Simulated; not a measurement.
# Pt4Lu4Si4, r2SCAN: a self-consistent calculation at fixed positions

Program: an electronic-structure code (development build), plane waves with its own PAW datasets. The cell is a known structure type with other elements put in, at an estimated volume. It was generated, and needn't be a real material.

## Input

Lengths are in Å, energies in eV and positions fractional. Keys for the starting density, mixing and convergence are left out.

```yaml
crystal:
  lattice:
    - [6.771007, 0.0, 0.0]
    - [0.0, 4.210465, 0.0]
    - [0.0, 0.0, 7.572515]
  atoms:
    - { symbol: Pt, position: [0.34135, 0.25, 0.43765] }
    - { symbol: Pt, position: [0.15865, 0.75, 0.93765] }
    - { symbol: Pt, position: [0.84135, 0.25, 0.06235] }
    - { symbol: Pt, position: [0.65865, 0.75, 0.56235] }
    - { symbol: Lu, position: [0.99114, 0.25, 0.6864] }
    - { symbol: Lu, position: [0.50886, 0.75, 0.1864] }
    - { symbol: Lu, position: [0.49114, 0.25, 0.8136] }
    - { symbol: Lu, position: [0.00886, 0.75, 0.3136] }
    - { symbol: Si, position: [0.206, 0.25, 0.1151] }
    - { symbol: Si, position: [0.294, 0.75, 0.6151] }
    - { symbol: Si, position: [0.706, 0.25, 0.3849] }
    - { symbol: Si, position: [0.794, 0.75, 0.8849] }
kpoints:
  mp_grid: { grid: [3, 4, 3], shift: [0.5, 0.5, 0.0] }
magnetization:
  spin_polarized: false
scf:
  occupations: { method: fermi_dirac }
  lower_state_search: "off"
hamiltonian:
  pseudopotentials: { kind: paw }
  xc: r2scan
basis:
  ecutwfc: 500
```

## Result

- Free energy: -111692.7257 eV per cell, -9307.7271 eV per atom (its zero depends on the PAW datasets)
- Energy extrapolated to zero smearing: -111692.6073 eV per cell
- Valence electrons: 188
- k-points at the start of the run: 8
- Spin: not polarised

Electrons near each atom are the smooth valence density's integral over a sphere (radii in Å: Pt 1.40, Lu 1.40, Si 1.40). The spheres may overlap, only waves up to 11 Å⁻¹ are summed, and the values aren't ionic charges.

| Atom | Electrons |
|---|---|
| Pt 1 | 17.19 |
| Pt 2 | 17.19 |
| Pt 3 | 17.19 |
| Pt 4 | 17.19 |
| Lu 5 | 22.91 |
| Lu 6 | 22.91 |
| Lu 7 | 22.91 |
| Lu 8 | 22.91 |
| Si 9 | 3.63 |
| Si 10 | 3.63 |
| Si 11 | 3.63 |
| Si 12 | 3.63 |

Long-wave Fourier components of the smooth valence density, as its integral over the cell times exp(-iG·r), in electrons:

| h k l | d, Å | Re | Im |
|---|---|---|---|
| 1 0 1 | 5.048 | -1.20 | 0.00 |
| 1 0 -1 | 5.048 | -1.20 | 0.00 |
| 0 0 2 | 3.786 | -16.1 | 0.00 |
| 0 1 1 | 3.680 | 46.1 | 0.00 |
| 0 1 -1 | 3.680 | -46.1 | 0.00 |
| 2 0 0 | 3.385 | 48.1 | 0.00 |
| 1 0 2 | 3.305 | 25.6 | 0.00 |
| 1 0 -2 | 3.305 | -25.6 | 0.00 |
| 1 1 1 | 3.233 | 30.8 | 0.00 |
| 1 1 -1 | 3.233 | 30.8 | 0.00 |
| 1 -1 1 | 3.233 | -30.8 | 0.00 |
| 1 -1 -1 | 3.233 | -30.8 | 0.00 |
| 2 0 1 | 3.091 | 6.78 | 0.00 |
| 2 0 -1 | 3.091 | -6.78 | 0.00 |

This state isn't known to be the ground state.
